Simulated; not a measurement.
# Ti2Ru2, a composed functional: a self-consistent calculation at fixed positions

Program: an electronic-structure code (development build), plane waves with its own PAW datasets. The cell is a known structure type with other elements put in, then strained and with its atoms displaced. It was generated, and needn't be a real material.

## Input

Lengths are in Å, energies in eV and positions fractional. Keys for the starting density, mixing and convergence are left out.

```yaml
crystal:
  lattice:
    - [2.972082, 0.007879, 0.009654]
    - [-0.651696, 4.758387, 0.021845]
    - [0.013746, 0.021321, 4.243429]
  atoms:
    - { symbol: Ti, position: [0.596843, 0.269646, 0.250434] }
    - { symbol: Ti, position: [0.369555, 0.698238, 0.732685] }
    - { symbol: Ru, position: [0.036692, 0.163231, 0.775374] }
    - { symbol: Ru, position: [0.943927, 0.811208, 0.204847] }
kpoints:
  mp_grid: { grid: [6, 4, 4], shift: [0.0, 0.5, 0.0] }
magnetization:
  spin_polarized: false
scf:
  occupations: { method: fermi_dirac, width: 0.0353 }
  lower_state_search: "off"
hamiltonian:
  pseudopotentials: { kind: paw }
  xc: { exchange: { slater: 0.54, b88: 0.46 }, correlation: vwn5 }
basis:
  ecutwfc: 420
```

## Result

- Free energy: -16662.2666 eV per cell, -4165.5667 eV per atom (its zero depends on the PAW datasets)
- Energy extrapolated to zero smearing: -16662.2571 eV per cell
- Valence electrons: 56
- k-points at the start of the run: 48
- Spin: not polarised

Electrons near each atom are the smooth valence density's integral over a sphere (radii in Å: Ti 1.40, Ru 1.40). The spheres may overlap, only waves up to 11 Å⁻¹ are summed, and the values aren't ionic charges.

| Atom | Electrons |
|---|---|
| Ti 1 | 11.21 |
| Ti 2 | 11.21 |
| Ru 3 | 15.48 |
| Ru 4 | 15.49 |

Long-wave Fourier components of the smooth valence density, as its integral over the cell times exp(-iG·r), in electrons:

| h k l | d, Å | Re | Im |
|---|---|---|---|
| 0 1 0 | 4.760 | 7.34 | 0.50 |
| 0 0 1 | 4.243 | 4.41 | 0.28 |
| 0 1 1 | 3.183 | 5.10 | 0.56 |
| 0 1 -1 | 3.152 | -0.71 | 0.44 |
| 1 0 0 | 2.946 | 7.43 | -0.04 |
| 1 -1 0 | 2.669 | 5.59 | -0.26 |
| 1 0 1 | 2.429 | 15.8 | 2.26 |
| 1 0 -1 | 2.411 | -8.41 | -0.38 |
| 0 2 0 | 2.380 | -19.3 | -3.56 |
| 1 1 0 | 2.368 | 11.8 | 2.31 |
| 1 -1 1 | 2.260 | -17.3 | -0.88 |
| 1 -1 -1 | 2.258 | 22.0 | -1.46 |
| 0 0 2 | 2.122 | -21.6 | -2.50 |
| 0 2 1 | 2.085 | 12.5 | 2.98 |

This state isn't known to be the ground state.
